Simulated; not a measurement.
# Pd8Sm4Al11, a composed functional: a self-consistent calculation at fixed positions

Program: an electronic-structure code (development build), plane waves with its own PAW datasets. The cell is a crystal's, with a point defect. It was generated, and needn't be a real material.

## Input

Lengths are in Å, energies in eV and positions fractional. Keys for the starting density, mixing and convergence are left out.

```yaml
crystal:
  lattice:
    - [2.866913, 4.811815, -8.265664]
    - [-2.756539, 4.776553, 4.148717]
    - [5.532591, 0.055726, 4.099089]
  atoms:
    - { symbol: Pd, position: [0.014373, 0.660231, 0.33372] }
    - { symbol: Pd, position: [0.502882, 0.146016, 0.845131] }
    - { symbol: Pd, position: [0.251094, 0.435647, 0.064127] }
    - { symbol: Pd, position: [0.740509, 0.890078, 0.55898] }
    - { symbol: Pd, position: [0.258004, 0.077111, 0.419378] }
    - { symbol: Pd, position: [0.737116, 0.584816, 0.914596] }
    - { symbol: Pd, position: [0.477493, 0.811795, 0.140415] }
    - { symbol: Pd, position: [0.987608, 0.322604, 0.664318] }
    - { symbol: Sm, position: [0.003922, 0.982883, 0.989245] }
    - { symbol: Sm, position: [0.494079, 0.527466, 0.52176] }
    - { symbol: Sm, position: [0.252914, 0.748281, 0.779671] }
    - { symbol: Sm, position: [0.751258, 0.254706, 0.276342] }
    - { symbol: Al, position: [0.250834, 0.741364, 0.252826] }
    - { symbol: Al, position: [0.763146, 0.236912, 0.743066] }
    - { symbol: Al, position: [0.504432, 0.503445, 0.001408] }
    - { symbol: Al, position: [0.126762, 0.391394, 0.399597] }
    - { symbol: Al, position: [0.614262, 0.886134, 0.856288] }
    - { symbol: Al, position: [0.361506, 0.141093, 0.102946] }
    - { symbol: Al, position: [0.874302, 0.629934, 0.62643] }
    - { symbol: Al, position: [0.993497, 0.489803, 0.982352] }
    - { symbol: Al, position: [0.511397, 0.00932, 0.498423] }
    - { symbol: Al, position: [0.2395, 0.254908, 0.741686] }
    - { symbol: Al, position: [0.760193, 0.766582, 0.265542] }
kpoints:
  mp_grid: { grid: [2, 3, 3], shift: [0.0, 0.5, 0.5] }
magnetization:
  spin_polarized: false
scf:
  occupations: { method: cold, width: 0.2398 }
  lower_state_search: "off"
hamiltonian:
  pseudopotentials: { kind: paw }
  xc:
    exchange: { pbe: { weight: 1.0, kappa: 1.152, mu: 0.1571 } }
    correlation: pbe
basis:
  ecutwfc: 420
```

## Result

- Free energy: -93938.5385 eV per cell, -4084.2843 eV per atom (its zero depends on the PAW datasets)
- Energy extrapolated to zero smearing: -93938.0012 eV per cell
- Valence electrons: 241
- k-points at the start of the run: 10
- Spin: not polarised

Electrons near each atom are the smooth valence density's integral over a sphere (radii in Å: Pd 1.40, Sm 1.40, Al 1.40). The spheres may overlap, only waves up to 11 Å⁻¹ are summed, and the values aren't ionic charges.

| Atom | Electrons |
|---|---|
| Pd 1 | 17.41 |
| Pd 2 | 17.45 |
| Pd 3 | 17.51 |
| Pd 4 | 17.53 |
| Pd 5 | 17.30 |
| Pd 6 | 17.40 |
| Pd 7 | 17.48 |
| Pd 8 | 17.52 |
| Sm 9 | 13.62 |
| Sm 10 | 13.66 |
| Sm 11 | 13.71 |
| Sm 12 | 13.64 |
| Al 13 | 2.38 |
| Al 14 | 2.34 |
| Al 15 | 2.33 |
| Al 16 | 2.25 |
| Al 17 | 2.39 |
| Al 18 | 2.25 |
| Al 19 | 2.23 |
| Al 20 | 2.23 |
| Al 21 | 2.21 |
| Al 22 | 2.21 |
| Al 23 | 2.22 |

Long-wave Fourier components of the smooth valence density, as its integral over the cell times exp(-iG·r), in electrons:

| h k l | d, Å | Re | Im |
|---|---|---|---|
| 1 0 0 | 9.267 | -5.50 | -3.25 |
| 0 0 1 | 6.649 | 4.40 | 4.40 |
| 0 1 0 | 6.624 | -4.40 | 9.56 |
| 1 -1 0 | 6.275 | -6.70 | 4.32 |
| 1 0 -1 | 6.210 | -0.79 | -5.38 |
| 1 -1 -1 | 4.931 | 1.54 | -4.62 |
| 1 0 1 | 4.845 | -20.1 | -9.94 |
| 1 1 0 | 4.796 | -15.0 | -5.34 |
| 0 1 -1 | 4.769 | -17.0 | 3.64 |
| 2 0 0 | 4.634 | -2.31 | 1.78 |
| 0 1 1 | 4.620 | 1.47 | 4.55 |
| 2 -1 0 | 4.416 | -1.71 | 1.77 |
| 2 0 -1 | 4.363 | 2.53 | -4.04 |
| 1 -1 1 | 4.268 | -3.16 | 2.99 |

This state isn't known to be the ground state.
